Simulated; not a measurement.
# Ni2Cl2, PBE: a self-consistent calculation at fixed positions

Program: an electronic-structure code (development build), plane waves with its own PAW datasets. The cell is a known structure type with other elements put in, at an estimated volume. It was generated, and needn't be a real material.

## Input

Lengths are in Å, energies in eV and positions fractional. Keys for the starting density, mixing and convergence are left out.

```yaml
crystal:
  lattice:
    - [3.81454729, 0.0, 0.0]
    - [0.0, 3.81454729, 0.0]
    - [0.0, 0.0, 5.21434733]
  atoms:
    - { symbol: Ni, position: [0.75, 0.25, 0.0], spin: 2, spin_axis: [1.0, 0.0, 0.0] }
    - { symbol: Ni, position: [0.25, 0.75, 0.0], spin: 2, spin_axis: [1.0, 0.0, 0.0] }
    - { symbol: Cl, position: [0.25, 0.25, 0.2523] }
    - { symbol: Cl, position: [0.75, 0.75, 0.7477] }
kpoints:
  mp_grid: { grid: [5, 5, 4], shift: [0.5, 0.5, 0.0] }
magnetization:
  noncollinear: true
  spin_orbit: false
  spin_spiral: { q: [0.0, 0.0, 0.0] }
scf:
  occupations: { method: fermi_dirac }
hamiltonian:
  pseudopotentials: { kind: paw }
  xc: pbe
basis:
  ecutwfc: 420
```

## Result

- Free energy: -13838.7810 eV per cell, -3459.6953 eV per atom (its zero depends on the PAW datasets)
- Energy extrapolated to zero smearing: -13838.6898 eV per cell
- Valence electrons: 50
- k-points at the start of the run: 18
- Spin: spinor wavefunctions

Electrons near each atom are the smooth valence density's integral over a sphere (radii in Å: Ni 1.38, Cl 1.28). The spheres may overlap, only waves up to 11 Å⁻¹ are summed, and the values aren't ionic charges. The spin moments are the program's own, under a smooth weight round each atom that overlaps its neighbours', so an atom can show some of a neighbour's spin and they needn't add up to the total. Each is in the spiral's frame at its atom.

| Atom | Electrons | Spin moment (x, y, z), μB |
|---|---|---|
| Ni 1 | 17.67 | 0.88, 0.00, 0.00 |
| Ni 2 | 17.67 | 0.88, 0.00, 0.00 |
| Cl 3 | 6.33 | 0.11, 0.00, 0.00 |
| Cl 4 | 6.33 | 0.11, 0.00, 0.00 |

Long-wave Fourier components of the smooth valence density, as its integral over the cell times exp(-iG·r), in electrons:

| h k l | d, Å | Re | Im |
|---|---|---|---|
| 0 0 1 | 5.214 | 32.2 | 0.00 |
| 0 1 1 | 3.079 | -7.15 | 0.00 |
| 0 1 -1 | 3.079 | 7.15 | 0.00 |
| 1 0 1 | 3.079 | -7.15 | 0.00 |
| 1 0 -1 | 3.079 | 7.15 | 0.00 |
| 1 1 0 | 2.697 | 19.9 | 0.00 |
| 1 -1 0 | 2.697 | -19.9 | 0.00 |
| 0 0 2 | 2.607 | 19.9 | 0.00 |
| 1 1 1 | 2.396 | 24.1 | 0.00 |
| 1 1 -1 | 2.396 | 24.1 | 0.00 |
| 1 -1 1 | 2.396 | -24.1 | 0.00 |
| 1 -1 -1 | 2.396 | -24.1 | 0.00 |
| 0 1 2 | 2.152 | 0.06 | 0.00 |
| 0 1 -2 | 2.152 | -0.06 | 0.00 |

This state isn't known to be the ground state.
